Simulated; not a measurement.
# Ce2As2Ge2Co2, a composed functional: a self-consistent calculation at fixed positions

Program: an electronic-structure code (development build), plane waves with its own PAW datasets. The cell is a known structure type with other elements put in, at an estimated volume. It was generated, and needn't be a real material.

## Input

Lengths are in Å, energies in eV and positions fractional. Keys for the starting density, mixing and convergence are left out.

```yaml
crystal:
  lattice:
    - [4.346155, 0.0, 0.0]
    - [0.0, 4.346155, 0.0]
    - [0.0, 0.0, 8.321166]
  atoms:
    - { symbol: Ce, position: [0.25, 0.25, 0.6709] }
    - { symbol: Ce, position: [0.75, 0.75, 0.3291] }
    - { symbol: As, position: [0.25, 0.75, 0.5] }
    - { symbol: As, position: [0.75, 0.25, 0.5] }
    - { symbol: Ge, position: [0.25, 0.25, 0.1643] }
    - { symbol: Ge, position: [0.75, 0.75, 0.8357] }
    - { symbol: Co, position: [0.75, 0.25, 0.0] }
    - { symbol: Co, position: [0.25, 0.75, 0.0] }
kpoints:
  mp_grid: { grid: [4, 4, 2], shift: [0.0, 0.0, 0.5] }
magnetization:
  spin_polarized: false
scf:
  occupations: { method: fermi_dirac }
  lower_state_search: "off"
hamiltonian:
  pseudopotentials: { kind: paw }
  xc: { exchange: rpw86, correlation: pbe }
basis:
  ecutwfc: 420
```

## Result

- Free energy: -42001.8395 eV per cell, -5250.2299 eV per atom (its zero depends on the PAW datasets)
- Energy extrapolated to zero smearing: -42001.7186 eV per cell
- Valence electrons: 116
- k-points at the start of the run: 6
- Spin: not polarised

Electrons near each atom are the smooth valence density's integral over a sphere (radii in Å: Ce 1.40, As 1.40, Ge 1.40, Co 1.39). The spheres may overlap, only waves up to 11 Å⁻¹ are summed, and the values aren't ionic charges.

| Atom | Electrons |
|---|---|
| Ce 1 | 9.65 |
| Ce 2 | 9.65 |
| As 3 | 14.61 |
| As 4 | 14.61 |
| Ge 5 | 12.87 |
| Ge 6 | 12.87 |
| Co 7 | 16.42 |
| Co 8 | 16.42 |

Long-wave Fourier components of the smooth valence density, as its integral over the cell times exp(-iG·r), in electrons:

| h k l | d, Å | Re | Im |
|---|---|---|---|
| 0 0 1 | 8.321 | 7.86 | 0.00 |
| 0 0 2 | 4.161 | 34.6 | 0.00 |
| 0 1 1 | 3.852 | -7.41 | 0.00 |
| 0 1 -1 | 3.852 | 7.41 | 0.00 |
| 1 0 1 | 3.852 | -7.41 | 0.00 |
| 1 0 -1 | 3.852 | 7.41 | 0.00 |
| 1 1 0 | 3.073 | 17.1 | 0.00 |
| 1 -1 0 | 3.073 | -17.1 | 0.00 |
| 0 1 2 | 3.005 | -24.8 | 0.00 |
| 0 1 -2 | 3.005 | 24.8 | 0.00 |
| 1 0 2 | 3.005 | -24.8 | 0.00 |
| 1 0 -2 | 3.005 | 24.8 | 0.00 |
| 1 1 1 | 2.883 | -0.67 | 0.00 |
| 1 1 -1 | 2.883 | -0.67 | 0.00 |

This state isn't known to be the ground state.
